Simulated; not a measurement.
# Cu4Tm3Ge4, r2SCAN: a self-consistent calculation at fixed positions

Program: an electronic-structure code (development build), plane waves with its own PAW datasets. The cell is a slab in vacuum. It was generated, and needn't be a real material.

## Input

Lengths are in Å, energies in eV and positions fractional. Keys for the starting density, mixing and convergence are left out.

```yaml
crystal:
  lattice:
    - [4.087426, 0.0, 0.0]
    - [-1.937556, -7.774642, 0.0]
    - [0.0, 0.0, 21.82007173]
  atoms:
    - { symbol: Cu, position: [0.329455, 0.468306, 0.51465403] }
    - { symbol: Cu, position: [0.659724, 0.227806, 0.44663275] }
    - { symbol: Cu, position: [0.184862, 0.327214, 0.60311265] }
    - { symbol: Cu, position: [0.482883, 0.968145, 0.60439645] }
    - { symbol: Tm, position: [0.934023, 0.058202, 0.51171145] }
    - { symbol: Tm, position: [0.823795, 0.617886, 0.43913989] }
    - { symbol: Ge, position: [0.443242, 0.901221, 0.41744865] }
    - { symbol: Ge, position: [0.429488, 0.824881, 0.51920058] }
    - { symbol: Ge, position: [0.284592, 0.383338, 0.38954959] }
    - { symbol: Ge, position: [0.662752, 0.348334, 0.56294496] }
    - { symbol: Tm, position: [0.847216, 0.665872, 0.61045041] }
kpoints:
  mp_grid: { grid: [5, 3, 1], shift: [0.0, 0.5, 0.0] }
magnetization:
  spin_polarized: false
scf:
  occupations: { method: fermi_dirac }
  lower_state_search: standard
hamiltonian:
  pseudopotentials: { kind: paw }
  xc: r2scan
efield:
  axis: 3
  dipole_correction: true
basis:
  ecutwfc: 500
```

## Result

- Free energy: -82498.7357 eV per cell, -7499.8851 eV per atom (its zero depends on the PAW datasets)
- Energy extrapolated to zero smearing: -82498.2327 eV per cell
- Valence electrons: 201
- k-points at the start of the run: 8
- Spin: not polarised

Electrons near each atom are the smooth valence density's integral over a sphere (radii in Å: Cu 1.40, Tm 1.40, Ge 1.40). The spheres may overlap, only waves up to 11 Å⁻¹ are summed, and the values aren't ionic charges.

| Atom | Electrons |
|---|---|
| Cu 1 | 18.90 |
| Cu 2 | 18.56 |
| Cu 3 | 18.83 |
| Cu 4 | 18.51 |
| Tm 5 | 21.12 |
| Tm 6 | 20.93 |
| Ge 7 | 12.92 |
| Ge 8 | 13.55 |
| Ge 9 | 12.70 |
| Ge 10 | 13.58 |
| Tm 11 | 20.88 |

Long-wave Fourier components of the smooth valence density, as the integral over the cell of the density times exp(-iG·r), in electrons:

| h k l | d, Å | Re | Im |
|---|---|---|---|
| 0 0 1 | 21.820 | -177 | 17.4 |
| 0 0 2 | 10.910 | 116 | -25.2 |
| 0 1 0 | 7.775 | -13.1 | -9.10 |
| 0 1 1 | 7.324 | 7.28 | 11.5 |
| 0 1 -1 | 7.324 | 13.2 | 6.50 |
| 0 0 3 | 7.273 | -43.5 | 19.4 |
| 0 1 2 | 6.332 | -0.25 | -12.3 |
| 0 1 -2 | 6.332 | -5.58 | -4.74 |
| 0 0 4 | 5.455 | -14.9 | -3.06 |
| 0 1 3 | 5.311 | -3.70 | 10.7 |
| 0 1 -3 | 5.311 | -6.94 | 3.83 |
| 0 1 4 | 4.465 | 3.43 | -6.85 |
| 0 1 -4 | 4.465 | 18.7 | -2.98 |
| 0 0 5 | 4.364 | 42.1 | -15.0 |

This state isn't known to be the ground state. Spin polarisation was switched off, and a magnetic state may lie much lower.
